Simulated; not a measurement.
# Co2Pt2Ti2, PBE with spin-orbit coupling: a self-consistent calculation at fixed positions

Program: an electronic-structure code (development build), plane waves with its own PAW datasets. The cell is a known structure type with other elements put in, at an estimated volume. It was generated, and needn't be a real material.

## Input

Lengths are in Å, energies in eV and positions fractional. Keys for the starting density, mixing and convergence are left out.

```yaml
crystal:
  lattice:
    - [4.204995, 0.0, 0.0]
    - [-2.102498, 3.641635, 0.0]
    - [0.0, 0.0, 5.417526]
  atoms:
    - { symbol: Co, position: [0.3333, 0.6667, 0.75], spin: 3, spin_axis: [0.0, 0.0, 1.0] }
    - { symbol: Co, position: [0.6666, 0.3333, 0.25], spin: 3, spin_axis: [0.0, 0.0, 1.0] }
    - { symbol: Pt, position: [0.3333, 0.6667, 0.25] }
    - { symbol: Pt, position: [0.6666, 0.3333, 0.75] }
    - { symbol: Ti, position: [0.0, 0.0, 0.0], spin: 1, spin_axis: [0.0, 0.0, 1.0] }
    - { symbol: Ti, position: [0.0, 0.0, 0.5], spin: 1, spin_axis: [0.0, 0.0, 1.0] }
kpoints:
  mp_grid: { grid: [5, 5, 4], shift: [0.0, 0.0, 0.5] }
magnetization:
  noncollinear: true
  spin_orbit: true
scf:
  occupations: { method: fermi_dirac, width: 0.0941 }
hamiltonian:
  pseudopotentials: { kind: paw_fr }
  xc: pbe
basis:
  ecutwfc: 420
```

## Result

- Free energy: -40370.0576 eV per cell, -6728.3429 eV per atom (its zero depends on the PAW datasets)
- Energy extrapolated to zero smearing: -40369.9273 eV per cell
- Valence electrons: 94
- k-points at the start of the run: 30
- Spin: spinor wavefunctions
- Total spin moment of the cell: about (0.0, 0.0, 2.5) μB

Electrons near each atom are the smooth valence density's integral over a sphere (radii in Å: Co 1.39, Pt 1.40, Ti 1.40). The spheres may overlap, only waves up to 11 Å⁻¹ are summed, and the values aren't ionic charges. The spin moments are the program's own, under a smooth weight round each atom that overlaps its neighbours', so an atom can show some of a neighbour's spin and they needn't add up to the total.

| Atom | Electrons | Spin moment (x, y, z), μB |
|---|---|---|
| Co 1 | 17.01 | 0.00, 0.00, 1.24 |
| Co 2 | 17.01 | 0.00, 0.00, 1.24 |
| Pt 3 | 17.25 | 0.00, 0.00, 0.16 |
| Pt 4 | 17.25 | 0.00, 0.00, 0.16 |
| Ti 5 | 11.09 | 0.00, 0.00, -0.14 |
| Ti 6 | 11.09 | 0.00, 0.00, -0.14 |

Long-wave Fourier components of the smooth valence density, as its integral over the cell times exp(-iG·r), in electrons:

| h k l | d, Å | Re | Im |
|---|---|---|---|
| 0 1 0 | 3.642 | -9.62 | 0.00 |
| 1 0 0 | 3.642 | -9.64 | -0.01 |
| 1 -1 0 | 3.642 | -9.64 | -0.01 |
| 0 1 1 | 3.022 | -3.03 | 0.00 |
| 0 1 -1 | 3.022 | 3.03 | 0.00 |
| 1 0 1 | 3.022 | 3.03 | 0.00 |
| 1 0 -1 | 3.022 | -3.03 | 0.00 |
| 1 -1 1 | 3.022 | -3.03 | 0.00 |
| 1 -1 -1 | 3.022 | 3.03 | 0.00 |
| 0 0 2 | 2.709 | -29.9 | 0.00 |
| 0 1 2 | 2.173 | 28.0 | 0.00 |
| 0 1 -2 | 2.173 | 28.0 | 0.00 |
| 1 0 2 | 2.173 | 28.0 | 0.01 |
| 1 0 -2 | 2.173 | 28.0 | 0.01 |

This state isn't known to be the ground state.
